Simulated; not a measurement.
# HSnGaCa, PBE: a self-consistent calculation at fixed positions

Program: an electronic-structure code (development build), plane waves with its own PAW datasets. The cell is strained, with displaced atoms. It was generated, and needn't be a real material.

## Input

Lengths are in Å, energies in eV and positions fractional. Keys for the starting density, mixing and convergence are left out.

```yaml
crystal:
  lattice:
    - [2.27226, 3.890994, 0.005707]
    - [-2.198136, 3.848198, -0.005613]
    - [0.012825, 6.1e-05, 4.929016]
  atoms:
    - { symbol: H, position: [0.664378, 0.664656, 0.970526] }
    - { symbol: Sn, position: [0.317532, 0.341039, 0.448379] }
    - { symbol: Ga, position: [0.666875, 0.67981, 0.608023] }
    - { symbol: Ca, position: [0.991145, 0.017319, 0.991973] }
kpoints:
  mp_grid: { grid: [5, 5, 4], shift: [0.0, 0.0, 0.0] }
magnetization:
  spin_polarized: false
scf:
  occupations: { method: fermi_dirac }
  lower_state_search: "off"
hamiltonian:
  pseudopotentials: { kind: paw }
  xc: pbe
basis:
  ecutwfc: 420
```

## Result

- Free energy: -11641.3728 eV per cell, -2910.3432 eV per atom (its zero depends on the PAW datasets)
- Energy extrapolated to zero smearing: -11641.3679 eV per cell
- Valence electrons: 38
- k-points at the start of the run: 51
- Spin: not polarised

Electrons near each atom are the smooth valence density's integral over a sphere (radii in Å: H 0.66, Sn 1.40, Ga 1.40, Ca 1.40). The spheres may overlap, only waves up to 11 Å⁻¹ are summed, and the values aren't ionic charges.

| Atom | Electrons |
|---|---|
| H 1 | 0.63 |
| Sn 2 | 12.35 |
| Ga 3 | 12.11 |
| Ca 4 | 8.37 |

Long-wave Fourier components of the smooth valence density, as its integral over the cell times exp(-iG·r), in electrons:

| h k l | d, Å | Re | Im |
|---|---|---|---|
| 0 0 1 | 4.929 | -10.8 | 3.97 |
| 1 0 0 | 3.903 | -3.00 | 0.91 |
| 1 1 0 | 3.869 | -5.00 | -1.18 |
| 0 1 0 | 3.839 | -3.56 | 0.92 |
| 1 0 1 | 3.067 | 4.52 | 0.35 |
| 1 0 -1 | 3.053 | 19.6 | 3.41 |
| 1 1 -1 | 3.043 | 6.51 | -0.03 |
| 1 1 1 | 3.043 | 20.7 | -3.22 |
| 0 1 -1 | 3.035 | 20.0 | 0.89 |
| 0 1 1 | 3.022 | 4.94 | -0.69 |
| 0 0 2 | 2.465 | 12.3 | -3.18 |
| 2 1 0 | 2.253 | 18.2 | 0.29 |
| 1 -1 0 | 2.235 | 18.0 | 2.16 |
| 1 2 0 | 2.216 | 17.8 | -1.86 |

This state isn't known to be the ground state.
